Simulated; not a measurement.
# Ru2TbGe2, PBE: a self-consistent calculation at fixed positions

Program: an electronic-structure code (development build), plane waves with its own PAW datasets. The cell is a known structure type with other elements put in, at an estimated volume. It was generated, and needn't be a real material.

## Input

Lengths are in Å, energies in eV and positions fractional. Keys for the starting density, mixing and convergence are left out.

```yaml
crystal:
  lattice:
    - [0.0, 4.183452, 0.0]
    - [4.183452, 0.0, 0.0]
    - [2.091726, 2.091726, -5.236942]
  atoms:
    - { symbol: Ru, position: [0.75, 0.25, 0.5] }
    - { symbol: Ru, position: [0.25, 0.75, 0.5] }
    - { symbol: Tb, position: [0.0, 0.0, 0.0] }
    - { symbol: Ge, position: [0.38, 0.38, 0.24] }
    - { symbol: Ge, position: [0.62, 0.62, 0.76] }
kpoints:
  mp_grid: { grid: [5, 5, 4], shift: [0.0, 0.0, 0.0] }
magnetization:
  spin_polarized: false
scf:
  occupations: { method: fermi_dirac }
  lower_state_search: "off"
hamiltonian:
  pseudopotentials: { kind: paw }
  xc: pbe
basis:
  ecutwfc: 420
```

## Result

- Free energy: -30288.9145 eV per cell, -6057.7829 eV per atom (its zero depends on the PAW datasets)
- Energy extrapolated to zero smearing: -30288.4475 eV per cell
- Valence electrons: 79
- k-points at the start of the run: 33
- Spin: not polarised

Electrons near each atom are the smooth valence density's integral over a sphere (radii in Å: Ru 1.40, Tb 1.40, Ge 1.40). The spheres may overlap, only waves up to 11 Å⁻¹ are summed, and the values aren't ionic charges.

| Atom | Electrons |
|---|---|
| Ru 1 | 15.26 |
| Ru 2 | 15.26 |
| Tb 3 | 16.83 |
| Ge 4 | 13.39 |
| Ge 5 | 13.39 |

Long-wave Fourier components of the smooth valence density, as its integral over the cell times exp(-iG·r), in electrons:

| h k l | d, Å | Re | Im |
|---|---|---|---|
| 0 0 1 | 5.237 | -9.74 | 0.00 |
| 0 1 0 | 3.885 | -2.26 | 0.00 |
| 0 1 1 | 3.885 | -2.26 | 0.00 |
| 1 0 0 | 3.885 | -2.26 | 0.00 |
| 1 0 1 | 3.885 | -2.26 | 0.00 |
| 1 1 1 | 2.958 | 11.6 | 0.00 |
| 1 -1 0 | 2.958 | 11.6 | 0.00 |
| 0 1 2 | 2.680 | 22.1 | 0.00 |
| 0 1 -1 | 2.680 | 22.1 | 0.00 |
| 1 0 2 | 2.680 | 22.1 | 0.00 |
| 1 0 -1 | 2.680 | 22.1 | 0.00 |
| 0 0 2 | 2.619 | 9.32 | 0.00 |
| 1 1 0 | 2.576 | 27.8 | 0.00 |
| 1 1 2 | 2.576 | 27.8 | 0.00 |

This state isn't known to be the ground state.
